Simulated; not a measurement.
# Ag8Er4In4, PBE: a self-consistent calculation at fixed positions

Program: an electronic-structure code (development build), plane waves with its own PAW datasets. The cell is strained, with displaced atoms. It was generated, and needn't be a real material.

## Input

Lengths are in Å, energies in eV and positions fractional. Keys for the starting density, mixing and convergence are left out.

```yaml
crystal:
  lattice:
    - [-3.532675, 7.013957, 3.405692]
    - [3.572852, -3.57853, 6.994665]
    - [3.471307, 3.476432, -0.000276]
  atoms:
    - { symbol: Ag, position: [0.123221, 0.192081, 0.478311] }
    - { symbol: Ag, position: [0.119703, 0.66485, 0.873945] }
    - { symbol: Ag, position: [0.612002, 0.961425, 0.179485] }
    - { symbol: Ag, position: [0.636978, 0.415256, 0.683727] }
    - { symbol: Ag, position: [0.384514, 0.561678, 0.320203] }
    - { symbol: Ag, position: [0.389301, 0.02813, 0.781419] }
    - { symbol: Ag, position: [0.88169, 0.291868, 0.065533] }
    - { symbol: Ag, position: [0.874183, 0.813718, 0.577538] }
    - { symbol: Er, position: [0.022588, 0.015061, 0.006026] }
    - { symbol: Er, position: [0.976836, 0.485798, 0.522694] }
    - { symbol: Er, position: [0.491872, 0.749039, 0.771502] }
    - { symbol: Er, position: [0.492661, 0.260091, 0.237791] }
    - { symbol: In, position: [0.264609, 0.365322, 0.905179] }
    - { symbol: In, position: [0.249182, 0.857819, 0.366146] }
    - { symbol: In, position: [0.759424, 0.116727, 0.648561] }
    - { symbol: In, position: [0.761222, 0.618296, 0.103841] }
kpoints:
  mp_grid: { grid: [3, 2, 4], shift: [0.5, 0.5, 0.5] }
magnetization:
  spin_polarized: false
scf:
  occupations: { method: fermi_dirac }
  lower_state_search: "off"
hamiltonian:
  pseudopotentials: { kind: paw }
  xc: pbe
basis:
  ecutwfc: 420
```

## Result

- Free energy: -131464.3615 eV per cell, -8216.5226 eV per atom (its zero depends on the PAW datasets)
- Energy extrapolated to zero smearing: -131463.1503 eV per cell
- Valence electrons: 292
- k-points at the start of the run: 12
- Spin: not polarised

Electrons near each atom are the smooth valence density's integral over a sphere (radii in Å: Ag 1.40, Er 1.40, In 1.40). The spheres may overlap, only waves up to 11 Å⁻¹ are summed, and the values aren't ionic charges.

| Atom | Electrons |
|---|---|
| Ag 1 | 18.15 |
| Ag 2 | 18.13 |
| Ag 3 | 18.11 |
| Ag 4 | 18.16 |
| Ag 5 | 18.12 |
| Ag 6 | 18.14 |
| Ag 7 | 18.13 |
| Ag 8 | 18.09 |
| Er 9 | 20.03 |
| Er 10 | 20.09 |
| Er 11 | 20.05 |
| Er 12 | 20.05 |
| In 13 | 11.49 |
| In 14 | 11.48 |
| In 15 | 11.52 |
| In 16 | 11.46 |

Long-wave Fourier components of the smooth valence density, as its integral over the cell times exp(-iG·r), in electrons:

| h k l | d, Å | Re | Im |
|---|---|---|---|
| 0 1 0 | 8.463 | 0.78 | -6.60 |
| 1 0 0 | 8.038 | -0.67 | -0.02 |
| 1 -1 0 | 6.500 | -8.36 | 2.12 |
| 1 1 0 | 5.329 | 2.67 | -6.56 |
| 1 0 1 | 4.700 | -5.17 | 9.39 |
| 0 0 1 | 4.697 | 0.31 | 13.5 |
| 0 2 0 | 4.232 | 1.71 | 1.19 |
| 1 -1 1 | 4.214 | 2.16 | -4.21 |
| 0 1 1 | 4.209 | -5.07 | -1.88 |
| 1 -2 0 | 4.090 | 20.6 | 11.1 |
| 2 0 0 | 4.019 | 36.4 | 7.49 |
| 0 1 -1 | 4.011 | 36.5 | -1.90 |
| 1 1 1 | 4.011 | 27.9 | -4.52 |
| 2 -1 0 | 3.942 | 9.92 | -5.33 |

This state isn't known to be the ground state.
